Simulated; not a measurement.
# F5CrCs2, PBE: a self-consistent calculation at fixed positions

Program: an electronic-structure code (development build), plane waves with its own PAW datasets. The cell is a crystal's, with a point defect. It was generated, and needn't be a real material. It carries a charge of +1 e.

## Input

Lengths are in Å, energies in eV and positions fractional. Keys for the starting density, mixing and convergence are left out.

```yaml
crystal:
  lattice:
    - [-0.127528, 4.213558, 4.511165]
    - [4.132713, -0.036576, 4.420213]
    - [4.383023, 4.372916, -0.286886]
  atoms:
    - { symbol: F, position: [0.788418, 0.177587, 0.203318], spin: 0.0 }
    - { symbol: F, position: [0.19888, 0.756903, 0.229673], spin: 0.0 }
    - { symbol: F, position: [0.210929, 0.751383, 0.83905], spin: 0.0 }
    - { symbol: F, position: [0.796748, 0.172544, 0.81955], spin: 0.0 }
    - { symbol: F, position: [0.185189, 0.199447, 0.81524], spin: 0.0 }
    - { symbol: Cr, position: [0.033488, 0.976345, 0.029347], spin: 3.0 }
    - { symbol: Cs, position: [0.243231, 0.224511, 0.256756], spin: 0.0 }
    - { symbol: Cs, position: [0.761438, 0.788305, 0.749988], spin: 0.0 }
kpoints:
  mp_grid: { grid: [4, 4, 4], shift: [0.0, 0.5, 0.5] }
magnetization:
  spin_polarized: true
scf:
  occupations: { method: fermi_dirac }
hamiltonian:
  pseudopotentials: { kind: paw }
  xc: pbe
total_charge: 1
basis:
  ecutwfc: 420
```

## Result

- Free energy: -18771.3907 eV per cell, -2346.4238 eV per atom (its zero depends on the PAW datasets)
- Energy extrapolated to zero smearing: -18771.3520 eV per cell
- Valence electrons: 66
- k-points at the start of the run: 32
- Spin: collinear
- Total spin moment of the cell: about 2.0 μB

Electrons near each atom are the smooth valence density's integral over a sphere (radii in Å: F 0.96, Cr 1.40, Cs 1.40). The spheres may overlap, only waves up to 11 Å⁻¹ are summed, and the values aren't ionic charges. The spin moments are the program's own, from other spheres that don't overlap.

| Atom | Electrons | Spin moment, μB |
|---|---|---|
| F 1 | 6.76 | 0.03 |
| F 2 | 6.82 | 0.03 |
| F 3 | 6.70 | 0.02 |
| F 4 | 6.68 | 0.01 |
| F 5 | 6.70 | 0.05 |
| Cr 6 | 16.29 | 1.34 |
| Cs 7 | 6.67 | 0.00 |
| Cs 8 | 6.68 | 0.00 |

Long-wave Fourier components of the smooth valence density, as the integral over the cell of the density times exp(-iG·r), in electrons:

| h k l | d, Å | Re | Im |
|---|---|---|---|
| 0 0 1 | 5.352 | 22.9 | 2.89 |
| 1 0 0 | 5.101 | 21.6 | -8.31 |
| 0 1 0 | 4.967 | 21.8 | -3.30 |
| 1 1 1 | 4.922 | 19.7 | -7.82 |
| 1 1 0 | 4.593 | 20.8 | 1.43 |
| 0 1 1 | 4.309 | 9.74 | -0.41 |
| 1 0 1 | 4.307 | 8.01 | -3.95 |
| 1 0 -1 | 3.283 | 15.3 | -3.72 |
| 0 1 -1 | 3.210 | 12.9 | -0.50 |
| 1 1 2 | 3.086 | 3.62 | -3.96 |
| 2 1 1 | 3.078 | 12.2 | -8.13 |
| 1 2 1 | 3.019 | 12.4 | -4.25 |
| 1 -1 0 | 3.008 | 1.49 | 1.48 |
| 1 1 -1 | 2.847 | 12.0 | 5.81 |

This state isn't known to be the ground state.
